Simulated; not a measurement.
# Se4Cm2, PBE: a self-consistent calculation at fixed positions

Program: an electronic-structure code (development build), plane waves with its own PAW datasets. The cell is strained, with displaced atoms. It was generated, and needn't be a real material.

## Input

Lengths are in Å, energies in eV and positions fractional. Keys for the starting density, mixing and convergence are left out.

```yaml
crystal:
  lattice:
    - [4.07349, 0.005299, 0.025503]
    - [0.005299, 4.054994, -0.019212]
    - [0.052108, -0.039253, 8.2829]
  atoms:
    - { symbol: Se, position: [0.00697, 0.01297, 0.000143] }
    - { symbol: Se, position: [0.493221, 0.492374, 0.000986] }
    - { symbol: Se, position: [0.495761, 0.007443, 0.631712] }
    - { symbol: Se, position: [0.991388, 0.500764, 0.369826] }
    - { symbol: Cm, position: [0.501309, 0.003063, 0.265626], spin: 7.0 }
    - { symbol: Cm, position: [0.992563, 0.510215, 0.725021], spin: 7.0 }
kpoints:
  mp_grid: { grid: [5, 5, 2], shift: [0.0, 0.5, 0.5] }
magnetization:
  spin_polarized: true
scf:
  occupations: { method: fermi_dirac }
hamiltonian:
  pseudopotentials: { kind: paw }
  xc: pbe
basis:
  ecutwfc: 420
```

## Result

- Free energy: -54273.7073 eV per cell, -9045.6179 eV per atom (its zero depends on the PAW datasets)
- Energy extrapolated to zero smearing: -54273.6865 eV per cell
- Valence electrons: 100
- k-points at the start of the run: 25
- Spin: collinear
- Total spin moment of the cell: about 13.7 μB

Electrons near each atom are the smooth valence density's integral over a sphere (radii in Å: Se 1.40, Cm 1.40). The spheres may overlap, only waves up to 11 Å⁻¹ are summed, and the values aren't ionic charges. The spin moments are the program's own, from other spheres that don't overlap.

| Atom | Electrons | Spin moment, μB |
|---|---|---|
| Se 1 | 15.01 | -0.05 |
| Se 2 | 15.01 | -0.05 |
| Se 3 | 15.15 | -0.01 |
| Se 4 | 15.15 | -0.01 |
| Cm 5 | 15.35 | 6.66 |
| Cm 6 | 15.34 | 6.65 |

Long-wave Fourier components of the smooth valence density, as its integral over the cell times exp(-iG·r), in electrons:

| h k l | d, Å | Re | Im |
|---|---|---|---|
| 0 0 1 | 8.282 | 5.44 | -0.13 |
| 0 0 2 | 4.141 | -0.29 | -1.58 |
| 1 0 0 | 4.073 | -0.03 | -0.06 |
| 0 1 0 | 4.055 | -0.01 | -1.62 |
| 1 0 1 | 3.673 | -0.46 | 3.36 |
| 0 1 -1 | 3.655 | 1.22 | 3.24 |
| 1 0 -1 | 3.637 | -1.03 | -6.00 |
| 0 1 1 | 3.628 | 0.25 | -5.78 |
| 1 0 2 | 2.922 | -0.26 | 15.5 |
| 0 1 -2 | 2.911 | -0.18 | 14.9 |
| 1 0 -2 | 2.886 | 1.24 | -18.1 |
| 0 1 2 | 2.884 | -0.86 | -18.2 |
| 1 1 0 | 2.878 | -18.5 | -0.27 |
| 1 -1 0 | 2.870 | -18.2 | -2.18 |

This state isn't known to be the ground state. An open f shell has many self-consistent states, and a run often ends in a higher one.
